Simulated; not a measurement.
# O2Sb4Ba4Mn4, a composed functional +U: a self-consistent calculation at fixed positions

Program: an electronic-structure code (development build), plane waves with its own PAW datasets. The cell is a slab in vacuum. It was generated, and needn't be a real material.

## Input

Lengths are in Å, energies in eV and positions fractional. Keys for the starting density, mixing and convergence are left out.

```yaml
crystal:
  lattice:
    - [4.729974, 0.0, 0.0]
    - [0.341992, 19.967701, 0.0]
    - [0.0, 0.0, 19.94294397]
  atoms:
    - { symbol: O, position: [0.599442, 0.74898, 0.43413149] }
    - { symbol: O, position: [0.085816, 0.248852, 0.49968359] }
    - { symbol: Sb, position: [0.558083, 0.386875, 0.43356528] }
    - { symbol: Sb, position: [0.087496, 0.885358, 0.49823354] }
    - { symbol: Sb, position: [0.582987, 0.115695, 0.42943283] }
    - { symbol: Sb, position: [0.058886, 0.614474, 0.50389646] }
    - { symbol: Ba, position: [0.599587, 0.249048, 0.56144849] }
    - { symbol: Ba, position: [0.582474, 0.751966, 0.56794164] }
    - { symbol: Ba, position: [0.590575, 0.993015, 0.57263217] }
    - { symbol: Ba, position: [0.579186, 0.494891, 0.57378409] }
    - { symbol: Mn, position: [0.595435, 0.649679, 0.42621591], spin: 4.5 }
    - { symbol: Mn, position: [0.09475, 0.142738, 0.49794759], spin: -4.5 }
    - { symbol: Mn, position: [0.572958, 0.846935, 0.4287862], spin: 4.5 }
    - { symbol: Mn, position: [0.091288, 0.349994, 0.49863646], spin: -4.5 }
kpoints:
  mp_grid: { grid: [4, 1, 1], shift: [0.5, 0.0, 0.0] }
magnetization:
  spin_polarized: true
scf:
  occupations: { method: fermi_dirac }
hamiltonian:
  pseudopotentials: { kind: paw }
  xc: { exchange: rpbe, correlation: pbe }
  hubbard:
    projectors: all-electron-ortho-atomic
    sites: [{ species: Mn, l: d, u_eff: 6.36 }]
efield:
  axis: 3
  dipole_correction: true
basis:
  ecutwfc: 420
```

## Result

- Free energy: -66557.5545 eV per cell, -4754.1110 eV per atom (its zero depends on the PAW datasets)
- Energy extrapolated to zero smearing: -66557.4434 eV per cell
- Valence electrons: 172
- k-points at the start of the run: 2
- Spin: collinear
- Total spin moment of the cell: about 0.8 μB

Electrons near each atom are the smooth valence density's integral over a sphere (radii in Å: O 0.95, Sb 1.40, Ba 1.40, Mn 1.40). The spheres may overlap, only waves up to 11 Å⁻¹ are summed, and the values aren't ionic charges. The spin moments are the program's own, from other spheres that don't overlap.

| Atom | Electrons | Spin moment, μB |
|---|---|---|
| O 1 | 5.65 | 0.01 |
| O 2 | 5.62 | 0.03 |
| Sb 3 | 13.06 | 0.20 |
| Sb 4 | 13.14 | -0.06 |
| Sb 5 | 13.05 | 0.23 |
| Sb 6 | 13.11 | -0.06 |
| Ba 7 | 7.39 | -0.02 |
| Ba 8 | 7.34 | 0.00 |
| Ba 9 | 7.32 | 0.00 |
| Ba 10 | 7.33 | 0.03 |
| Mn 11 | 13.83 | 4.02 |
| Mn 12 | 13.85 | -4.14 |
| Mn 13 | 13.90 | 3.96 |
| Mn 14 | 13.95 | -4.00 |

Long-wave Fourier components of the smooth valence density, as its integral over the cell times exp(-iG·r), in electrons:

| h k l | d, Å | Re | Im |
|---|---|---|---|
| 0 1 0 | 19.968 | 0.28 | 0.56 |
| 0 0 1 | 19.943 | -160 | -12.0 |
| 0 1 1 | 14.111 | 3.72 | 0.27 |
| 0 1 -1 | 14.111 | -4.26 | 1.03 |
| 0 2 0 | 9.984 | -21.3 | 0.69 |
| 0 0 2 | 9.972 | 127 | 22.2 |
| 0 2 1 | 8.928 | 19.6 | 5.04 |
| 0 2 -1 | 8.928 | 21.3 | -6.60 |
| 0 1 2 | 8.921 | -6.86 | -3.38 |
| 0 1 -2 | 8.921 | 7.36 | -4.74 |
| 0 2 2 | 7.055 | -16.9 | -8.87 |
| 0 2 -2 | 7.055 | -19.1 | 10.9 |
| 0 3 0 | 6.656 | -0.54 | -2.24 |
| 0 0 3 | 6.648 | -83.4 | -28.6 |

This state isn't known to be the ground state.
